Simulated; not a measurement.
# Rh2CoGe2, PBE: a self-consistent calculation at fixed positions

Program: an electronic-structure code (development build), plane waves with its own PAW datasets. The cell is a known structure type with other elements put in, then strained and with its atoms displaced. It was generated, and needn't be a real material.

## Input

Lengths are in Å, energies in eV and positions fractional. Keys for the starting density, mixing and convergence are left out.

```yaml
crystal:
  lattice:
    - [0.039197, 3.869163, -0.006214]
    - [3.877897, 0.039197, 0.004698]
    - [1.952679, 1.961942, -4.978348]
  atoms:
    - { symbol: Rh, position: [0.748211, 0.267144, 0.493749] }
    - { symbol: Rh, position: [0.239149, 0.760655, 0.492324] }
    - { symbol: Co, position: [0.976258, 0.998104, 0.999225] }
    - { symbol: Ge, position: [0.357183, 0.379302, 0.23858] }
    - { symbol: Ge, position: [0.632527, 0.620732, 0.752738] }
kpoints:
  mp_grid: { grid: [5, 5, 4], shift: [0.5, 0.0, 0.5] }
magnetization:
  spin_polarized: false
scf:
  occupations: { method: fermi_dirac }
  lower_state_search: "off"
hamiltonian:
  pseudopotentials: { kind: paw }
  xc: pbe
basis:
  ecutwfc: 420
```

## Result

- Free energy: -26520.8869 eV per cell, -5304.1774 eV per atom (its zero depends on the PAW datasets)
- Energy extrapolated to zero smearing: -26520.7852 eV per cell
- Valence electrons: 79
- k-points at the start of the run: 50
- Spin: not polarised

Electrons near each atom are the smooth valence density's integral over a sphere (radii in Å: Rh 1.40, Co 1.39, Ge 1.40). The spheres may overlap, only waves up to 11 Å⁻¹ are summed, and the values aren't ionic charges.

| Atom | Electrons |
|---|---|
| Rh 1 | 16.78 |
| Rh 2 | 16.78 |
| Co 3 | 16.08 |
| Ge 4 | 13.77 |
| Ge 5 | 13.73 |

Long-wave Fourier components of the smooth valence density, as its integral over the cell times exp(-iG·r), in electrons:

| h k l | d, Å | Re | Im |
|---|---|---|---|
| 0 0 1 | 4.978 | -12.3 | -1.15 |
| 0 1 0 | 3.616 | -2.24 | 0.21 |
| 0 1 1 | 3.610 | -0.98 | -0.21 |
| 1 0 1 | 3.610 | -4.04 | 1.04 |
| 1 0 0 | 3.602 | 0.47 | 1.62 |
| 1 1 1 | 2.767 | 10.2 | 3.18 |
| 1 -1 0 | 2.711 | 10.4 | -0.28 |
| 0 1 -1 | 2.524 | 23.1 | -0.26 |
| 1 0 2 | 2.523 | 22.0 | 2.77 |
| 0 1 2 | 2.518 | 22.3 | 0.87 |
| 1 0 -1 | 2.515 | 23.5 | 1.71 |
| 0 0 2 | 2.489 | 12.0 | 0.73 |
| 1 1 2 | 2.419 | 30.5 | 2.77 |
| 1 1 0 | 2.418 | 27.2 | 0.93 |

This state isn't known to be the ground state.
